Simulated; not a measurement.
# BaAg2P2, PBE: a self-consistent calculation at fixed positions

Program: an electronic-structure code (development build), plane waves with its own PAW datasets. The cell is a known structure type with other elements put in, then strained and with its atoms displaced. It was generated, and needn't be a real material.

## Input

Lengths are in Å, energies in eV and positions fractional. Keys for the starting density, mixing and convergence are left out.

```yaml
crystal:
  lattice:
    - [0.109473, 4.355944, 0.026913]
    - [4.521447, 0.109473, -0.030397]
    - [2.351345, 2.200935, -5.219891]
  atoms:
    - { symbol: Ba, position: [0.944183, 0.034387, 0.030369] }
    - { symbol: Ag, position: [0.758293, 0.295867, 0.512725] }
    - { symbol: Ag, position: [0.286865, 0.801461, 0.464794] }
    - { symbol: P, position: [0.366107, 0.380626, 0.21795] }
    - { symbol: P, position: [0.608462, 0.645714, 0.768625] }
kpoints:
  mp_grid: { grid: [5, 5, 4], shift: [0.5, 0.0, 0.5] }
magnetization:
  spin_polarized: false
scf:
  occupations: { method: fermi_dirac }
  lower_state_search: "off"
hamiltonian:
  pseudopotentials: { kind: paw }
  xc: pbe
basis:
  ecutwfc: 420
```

## Result

- Free energy: -22643.7878 eV per cell, -4528.7576 eV per atom (its zero depends on the PAW datasets)
- Energy extrapolated to zero smearing: -22643.7703 eV per cell
- Valence electrons: 58
- k-points at the start of the run: 50
- Spin: not polarised

Electrons near each atom are the smooth valence density's integral over a sphere (radii in Å: Ba 1.40, Ag 1.40, P 1.39). The spheres may overlap, only waves up to 11 Å⁻¹ are summed, and the values aren't ionic charges.

| Atom | Electrons |
|---|---|
| Ba 1 | 7.46 |
| Ag 2 | 18.15 |
| Ag 3 | 18.20 |
| P 4 | 4.64 |
| P 5 | 4.54 |

Long-wave Fourier components of the smooth valence density, as its integral over the cell times exp(-iG·r), in electrons:

| h k l | d, Å | Re | Im |
|---|---|---|---|
| 0 0 1 | 5.218 | -24.6 | -3.53 |
| 0 1 1 | 4.167 | 3.95 | -2.91 |
| 0 1 0 | 4.124 | 1.84 | -1.01 |
| 1 0 0 | 4.035 | -1.85 | 1.89 |
| 1 0 1 | 3.998 | -1.14 | 0.43 |
| 1 1 1 | 3.214 | -16.8 | 9.71 |
| 1 -1 0 | 3.059 | -18.7 | -1.72 |
| 0 1 2 | 2.775 | -2.96 | -0.56 |
| 1 1 2 | 2.737 | 25.7 | -7.59 |
| 0 1 -1 | 2.737 | 0.97 | 1.14 |
| 1 1 0 | 2.736 | 23.8 | -9.76 |
| 1 0 -1 | 2.734 | 9.54 | 0.30 |
| 1 0 2 | 2.700 | 8.91 | 0.12 |
| 1 -1 -1 | 2.661 | 24.8 | 3.95 |

This state isn't known to be the ground state.
